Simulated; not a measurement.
# COSeNH5, r2SCAN0: a self-consistent calculation at fixed positions

Program: an electronic-structure code (development build), plane waves with its own PAW datasets. The system is an isolated atom, molecule or cluster in a periodic box.

## Input

Lengths are in Å, energies in eV and positions fractional. Keys for the starting density, mixing and convergence are left out.

```yaml
crystal:
  lattice:
    - [12.91466, 0.0, 0.0]
    - [0.0, 11.559182, 0.0]
    - [0.0, 0.0, 12.539704]
  atoms:
    - { symbol: C, position: [0.584485907, 0.439190552, 0.435309283] }
    - { symbol: O, position: [0.522807462, 0.377837886, 0.499861981] }
    - { symbol: Se, position: [0.381296613, 0.424524858, 0.496344382] }
    - { symbol: "N", position: [0.403634936, 0.578450216, 0.571084169] }
    - { symbol: H, position: [0.576639198, 0.532490525, 0.445216393] }
    - { symbol: H, position: [0.55511576, 0.421630353, 0.348293459] }
    - { symbol: H, position: [0.661818691, 0.415101459, 0.432088558] }
    - { symbol: H, position: [0.411121927, 0.553239035, 0.651706541] }
    - { symbol: H, position: [0.338181309, 0.622162114, 0.573891807] }
kpoints:
  mp_grid: { grid: [1, 1, 1], shift: [0, 0, 0] }
magnetization:
  spin_polarized: false
scf:
  occupations: { method: fermi_dirac, width: 0.0704 }
hamiltonian:
  pseudopotentials: { kind: paw }
  xc: r2scan0
basis:
  ecutwfc: 500
```

## Result

- Free energy: -6759.0540 eV per cell, -751.0060 eV per atom (its zero depends on the PAW datasets)
- Valence electrons: 36
- k-points at the start of the run: 1
- Spin: not polarised

Electrons near each atom are the smooth valence density's integral over a sphere (radii in Å: C 1.06, O 0.95, Se 1.40, N 1.02, H 0.66). The spheres may overlap, only waves up to 11 Å⁻¹ are summed, and the values aren't ionic charges.

| Atom | Electrons |
|---|---|
| C 1 | 4.98 |
| O 2 | 5.89 |
| Se 3 | 15.03 |
| N 4 | 5.18 |
| H 5 | 0.89 |
| H 6 | 0.81 |
| H 7 | 0.95 |
| H 8 | 0.90 |
| H 9 | 1.02 |

Long-wave Fourier components of the smooth valence density, as its integral over the cell times exp(-iG·r), in electrons:

| h k l | d, Å | Re | Im |
|---|---|---|---|
| 1 0 0 | 12.915 | -28.4 | -10.2 |
| 0 0 1 | 12.540 | -33.2 | -0.10 |
| 0 1 0 | 11.559 | -30.1 | -10.1 |
| 1 0 1 | 8.996 | 29.3 | 9.96 |
| 1 0 -1 | 8.996 | 23.1 | 9.57 |
| 1 1 0 | 8.613 | 22.6 | 17.1 |
| 1 -1 0 | 8.613 | 24.6 | 0.43 |
| 0 1 1 | 8.499 | 25.1 | 10.2 |
| 0 1 -1 | 8.499 | 30.3 | 9.70 |
| 1 1 1 | 7.100 | -21.0 | -16.4 |
| 1 1 -1 | 7.100 | -19.8 | -16.7 |
| 1 -1 1 | 7.100 | -27.7 | -0.96 |
| 1 -1 -1 | 7.100 | -18.3 | 0.43 |
| 2 0 0 | 6.457 | 10.9 | 13.5 |

This state isn't known to be the ground state.
